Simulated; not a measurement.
# Br2N2O2, PBE with spin-orbit coupling: a self-consistent calculation at fixed positions

Program: an electronic-structure code (development build), plane waves with its own PAW datasets. The cell is a known structure type with other elements put in, then strained and with its atoms displaced. It was generated, and needn't be a real material.

## Input

Lengths are in Å, energies in eV and positions fractional. Keys for the starting density, mixing and convergence are left out.

```yaml
crystal:
  lattice:
    - [3.823379, 0.003462, 0.002113]
    - [0.002865, 3.159072, 0.002189]
    - [0.004188, 0.005242, 7.576263]
  atoms:
    - { symbol: Br, position: [0.062732, 0.029757, 0.299926] }
    - { symbol: Br, position: [0.489355, 0.483902, 0.666801] }
    - { symbol: "N", position: [0.992735, 0.857735, 0.963275] }
    - { symbol: "N", position: [0.494258, 0.58169, 0.040438] }
    - { symbol: O, position: [0.958673, 0.533632, 0.071161] }
    - { symbol: O, position: [0.483445, 0.036591, 0.866557] }
kpoints:
  mp_grid: { grid: [5, 6, 3], shift: [0.5, 0.5, 0.0] }
magnetization:
  noncollinear: true
  spin_orbit: true
scf:
  occupations: { method: fermi_dirac, width: 0.1101 }
hamiltonian:
  pseudopotentials: { kind: paw_fr }
  xc: pbe
basis:
  ecutwfc: 420
```

## Result

- Free energy: -7453.6291 eV per cell, -1242.2715 eV per atom (its zero depends on the PAW datasets)
- Energy extrapolated to zero smearing: -7453.5651 eV per cell
- Valence electrons: 36
- k-points at the start of the run: 45
- Spin: spinor wavefunctions, with every site's spin moment under 0.01 μB

Electrons near each atom are the smooth valence density's integral over a sphere (radii in Å: Br 1.40, N 1.02, O 0.95). The spheres may overlap, only waves up to 11 Å⁻¹ are summed, and the values aren't ionic charges.

| Atom | Electrons |
|---|---|
| Br 1 | 5.89 |
| Br 2 | 5.93 |
| N 3 | 4.91 |
| N 4 | 4.28 |
| O 5 | 5.74 |
| O 6 | 5.32 |

Long-wave Fourier components of the smooth valence density, as its integral over the cell times exp(-iG·r), in electrons:

| h k l | d, Å | Re | Im |
|---|---|---|---|
| 0 0 1 | 7.576 | 12.9 | 1.12 |
| 1 0 0 | 3.823 | -0.45 | -1.05 |
| 0 0 2 | 3.788 | 3.82 | -0.10 |
| 1 0 1 | 3.415 | 1.27 | -8.16 |
| 1 0 -1 | 3.412 | 1.83 | 10.7 |
| 0 1 0 | 3.159 | -0.67 | 3.08 |
| 0 1 1 | 2.917 | -0.41 | 5.22 |
| 0 1 -1 | 2.914 | -1.69 | 3.00 |
| 1 0 2 | 2.692 | 3.67 | 0.36 |
| 1 0 -2 | 2.689 | 0.85 | 2.48 |
| 0 0 3 | 2.525 | 5.07 | -0.35 |
| 1 1 0 | 2.438 | -0.19 | 0.45 |
| 1 -1 0 | 2.433 | 0.66 | -3.71 |
| 0 1 2 | 2.428 | -2.40 | 14.1 |

This state isn't known to be the ground state.
